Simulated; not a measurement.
# Al4Tb2Ge2Ni, r2SCAN: a self-consistent calculation at fixed positions

Program: an electronic-structure code (development build), plane waves with its own PAW datasets. The cell is strained, with displaced atoms. It was generated, and needn't be a real material.

## Input

Lengths are in Å, energies in eV and positions fractional. Keys for the starting density, mixing and convergence are left out.

```yaml
crystal:
  lattice:
    - [0.037871, 4.175468, -0.018658]
    - [4.2006, 0.037871, -0.047874]
    - [2.231225, 2.150315, -9.605489]
  atoms:
    - { symbol: Al, position: [0.071322, 0.563326, 0.86135] }
    - { symbol: Al, position: [0.540386, 0.059799, 0.869226] }
    - { symbol: Al, position: [0.935474, 0.436921, 0.134541] }
    - { symbol: Al, position: [0.43248, 0.940537, 0.134622] }
    - { symbol: Tb, position: [0.185712, 0.187518, 0.624417] }
    - { symbol: Tb, position: [0.80758, 0.812692, 0.366715] }
    - { symbol: Ge, position: [0.330496, 0.307468, 0.326467] }
    - { symbol: Ge, position: [0.66551, 0.643652, 0.676235] }
    - { symbol: Ni, position: [0.000275, 0.004363, 0.996902] }
kpoints:
  mp_grid: { grid: [5, 5, 2], shift: [0.0, 0.5, 0.0] }
magnetization:
  spin_polarized: false
scf:
  occupations: { method: gaussian, width: 0.0211 }
hamiltonian:
  pseudopotentials: { kind: paw }
  xc: r2scan
basis:
  ecutwfc: 500
```

## Result

- Free energy: -36521.1842 eV per cell, -4057.9094 eV per atom (its zero depends on the PAW datasets)
- Energy extrapolated to zero smearing: -36521.1830 eV per cell
- Valence electrons: 96
- k-points at the start of the run: 26
- Spin: not polarised

Electrons near each atom are the smooth valence density's integral over a sphere (radii in Å: Al 1.40, Tb 1.40, Ge 1.40, Ni 1.38). The spheres may overlap, only waves up to 11 Å⁻¹ are summed, and the values aren't ionic charges.

| Atom | Electrons |
|---|---|
| Al 1 | 2.22 |
| Al 2 | 2.25 |
| Al 3 | 2.20 |
| Al 4 | 2.23 |
| Tb 5 | 16.88 |
| Tb 6 | 16.89 |
| Ge 7 | 13.16 |
| Ge 8 | 13.15 |
| Ni 9 | 18.16 |

Long-wave Fourier components of the smooth valence density, as its integral over the cell times exp(-iG·r), in electrons:

| h k l | d, Å | Re | Im |
|---|---|---|---|
| 0 0 1 | 9.570 | -12.6 | -0.25 |
| 0 0 2 | 4.785 | -0.09 | 0.79 |
| 0 1 1 | 4.122 | 14.6 | -1.69 |
| 1 0 1 | 4.086 | 14.9 | 0.61 |
| 0 1 0 | 4.082 | 15.4 | -2.13 |
| 1 0 0 | 4.072 | 14.8 | -0.19 |
| 0 1 2 | 3.545 | 11.3 | 1.68 |
| 1 0 2 | 3.507 | 11.4 | -1.45 |
| 1 0 -1 | 3.479 | 11.6 | 0.21 |
| 0 1 -1 | 3.471 | 11.5 | 3.42 |
| 0 0 3 | 3.190 | 50.3 | 1.85 |
| 1 1 1 | 2.987 | 53.8 | 3.96 |
| 1 -1 0 | 2.934 | 53.4 | -1.94 |
| 1 1 2 | 2.870 | -9.85 | -2.16 |

This state isn't known to be the ground state.
